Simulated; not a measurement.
# O4Cu2Sr2, r2SCAN: a self-consistent calculation at fixed positions

Program: an electronic-structure code (development build), plane waves with its own PAW datasets. The cell is strained, with displaced atoms. It was generated, and needn't be a real material.

## Input

Lengths are in Å, energies in eV and positions fractional. Keys for the starting density, mixing and convergence are left out.

```yaml
crystal:
  lattice:
    - [3.596047, 0.083451, 0.035767]
    - [1.607396, -8.103792, 0.021497]
    - [-0.038891, 0.00172, -3.883217]
  atoms:
    - { symbol: O, position: [0.960762, 0.114045, 0.760509] }
    - { symbol: O, position: [0.007312, 0.907579, 0.270315] }
    - { symbol: O, position: [0.179261, 0.663373, 0.737239] }
    - { symbol: O, position: [0.799155, 0.383779, 0.268688] }
    - { symbol: Cu, position: [0.124372, 0.862575, 0.744297], spin: 1.0 }
    - { symbol: Cu, position: [0.93095, 0.116078, 0.219878], spin: -1.0 }
    - { symbol: Sr, position: [0.299991, 0.360877, 0.748728] }
    - { symbol: Sr, position: [0.678399, 0.627243, 0.273371] }
kpoints:
  mp_grid: { grid: [5, 3, 5], shift: [0.0, 0.5, 0.0] }
magnetization:
  spin_polarized: true
scf:
  occupations: { method: fermi_dirac, width: 0.0521 }
hamiltonian:
  pseudopotentials: { kind: paw }
  xc: r2scan
basis:
  ecutwfc: 500
```

## Result

- Free energy: -22648.8840 eV per cell, -2831.1105 eV per atom (its zero depends on the PAW datasets)
- Energy extrapolated to zero smearing: -22648.8754 eV per cell
- Valence electrons: 82
- k-points at the start of the run: 38
- Spin: collinear
- Total spin moment of the cell: about -0.7 μB

Electrons near each atom are the smooth valence density's integral over a sphere (radii in Å: O 0.95, Cu 1.40, Sr 1.40). The spheres may overlap, only waves up to 11 Å⁻¹ are summed, and the values aren't ionic charges. The spin moments are the program's own, from other spheres that don't overlap.

| Atom | Electrons | Spin moment, μB |
|---|---|---|
| O 1 | 5.71 | -0.03 |
| O 2 | 5.75 | -0.15 |
| O 3 | 5.86 | -0.05 |
| O 4 | 5.76 | 0.01 |
| Cu 5 | 19.74 | -0.49 |
| Cu 6 | 19.58 | 0.10 |
| Sr 7 | 8.12 | -0.01 |
| Sr 8 | 8.45 | 0.00 |

Long-wave Fourier components of the smooth valence density, as the integral over the cell of the density times exp(-iG·r), in electrons:

| h k l | d, Å | Re | Im |
|---|---|---|---|
| 0 1 0 | 8.139 | 15.6 | 1.76 |
| 0 2 0 | 4.069 | -1.07 | -0.07 |
| 0 0 1 | 3.883 | 0.13 | 0.35 |
| 1 0 0 | 3.543 | 34.1 | -3.35 |
| 0 1 -1 | 3.506 | 17.9 | -3.17 |
| 0 1 1 | 3.502 | -12.4 | -3.65 |
| 1 1 0 | 3.474 | 38.4 | -3.90 |
| 1 -1 0 | 3.062 | 11.3 | -1.64 |
| 1 2 0 | 2.933 | 19.3 | 2.46 |
| 0 2 -1 | 2.811 | 19.9 | 4.48 |
| 0 2 1 | 2.807 | -19.2 | -11.5 |
| 0 3 0 | 2.713 | -9.48 | -5.90 |
| 1 0 -1 | 2.643 | -27.4 | 2.39 |
| 1 1 -1 | 2.615 | 16.9 | -1.25 |

This state isn't known to be the ground state.
